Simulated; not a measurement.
# AsPTl2O8, a composed functional: a self-consistent calculation at fixed positions

Program: an electronic-structure code (development build), plane waves with its own PAW datasets. The cell is a crystal's, with a point defect. It was generated, and needn't be a real material.

## Input

Lengths are in Å, energies in eV and positions fractional. Keys for the starting density, mixing and convergence are left out.

```yaml
crystal:
  lattice:
    - [2.689136, 4.098395, 0.010301]
    - [2.687398, -4.097225, 0.165226]
    - [-0.230056, 0.136763, -7.2229]
  atoms:
    - { symbol: As, position: [0.346149, 0.62409, 0.7503] }
    - { symbol: P, position: [0.652196, 0.354362, 0.248384] }
    - { symbol: Tl, position: [0.98748, 0.990376, 0.010558] }
    - { symbol: Tl, position: [0.985889, 0.99415, 0.500478] }
    - { symbol: O, position: [0.693302, 0.761403, 0.748158] }
    - { symbol: O, position: [0.290276, 0.230283, 0.254956] }
    - { symbol: O, position: [0.753793, 0.690726, 0.244953] }
    - { symbol: O, position: [0.233718, 0.278334, 0.751176] }
    - { symbol: O, position: [0.266734, 0.760897, 0.93207] }
    - { symbol: O, position: [0.745315, 0.237034, 0.420721] }
    - { symbol: O, position: [0.744974, 0.244777, 0.070562] }
    - { symbol: O, position: [0.242443, 0.75057, 0.569232] }
kpoints:
  mp_grid: { grid: [4, 4, 3], shift: [0.0, 0.5, 0.0] }
magnetization:
  spin_polarized: false
scf:
  occupations: { method: fermi_dirac, width: 0.0159 }
  lower_state_search: "off"
hamiltonian:
  pseudopotentials: { kind: paw }
  xc: { exchange: r2scan, correlation: pbesol }
basis:
  ecutwfc: 500
```

## Result

- Free energy: -33132.5867 eV per cell, -2761.0489 eV per atom (its zero depends on the PAW datasets)
- Energy extrapolated to zero smearing: -33132.5867 eV per cell
- Valence electrons: 94
- k-points at the start of the run: 24
- Spin: not polarised

Electrons near each atom are the smooth valence density's integral over a sphere (radii in Å: As 1.40, P 1.39, Tl 1.40, O 0.95). The spheres may overlap, only waves up to 11 Å⁻¹ are summed, and the values aren't ionic charges.

| Atom | Electrons |
|---|---|
| As 1 | 18.68 |
| P 2 | 9.52 |
| Tl 3 | 11.21 |
| Tl 4 | 11.22 |
| O 5 | 6.00 |
| O 6 | 5.85 |
| O 7 | 5.96 |
| O 8 | 6.00 |
| O 9 | 6.01 |
| O 10 | 5.94 |
| O 11 | 6.00 |
| O 12 | 5.89 |

Long-wave Fourier components of the smooth valence density, as its integral over the cell times exp(-iG·r), in electrons:

| h k l | d, Å | Re | Im |
|---|---|---|---|
| 0 0 1 | 7.208 | 0.16 | 8.51 |
| 1 0 0 | 4.495 | 6.98 | -6.16 |
| 0 1 0 | 4.485 | 7.59 | 6.88 |
| 1 -1 0 | 4.096 | 13.1 | 9.39 |
| 0 1 -1 | 3.942 | 19.1 | 6.78 |
| 1 0 -1 | 3.872 | -21.1 | 5.91 |
| 1 0 1 | 3.758 | 19.4 | -5.33 |
| 0 1 1 | 3.687 | -18.5 | -6.11 |
| 1 -1 1 | 3.620 | -19.7 | -1.41 |
| 0 0 2 | 3.604 | -4.43 | -0.89 |
| 1 -1 -1 | 3.504 | 19.0 | 1.19 |
| 0 1 -2 | 2.918 | 22.0 | -3.83 |
| 1 0 -2 | 2.858 | 20.4 | 8.81 |
| 1 0 2 | 2.767 | 20.8 | 5.84 |

This state isn't known to be the ground state.
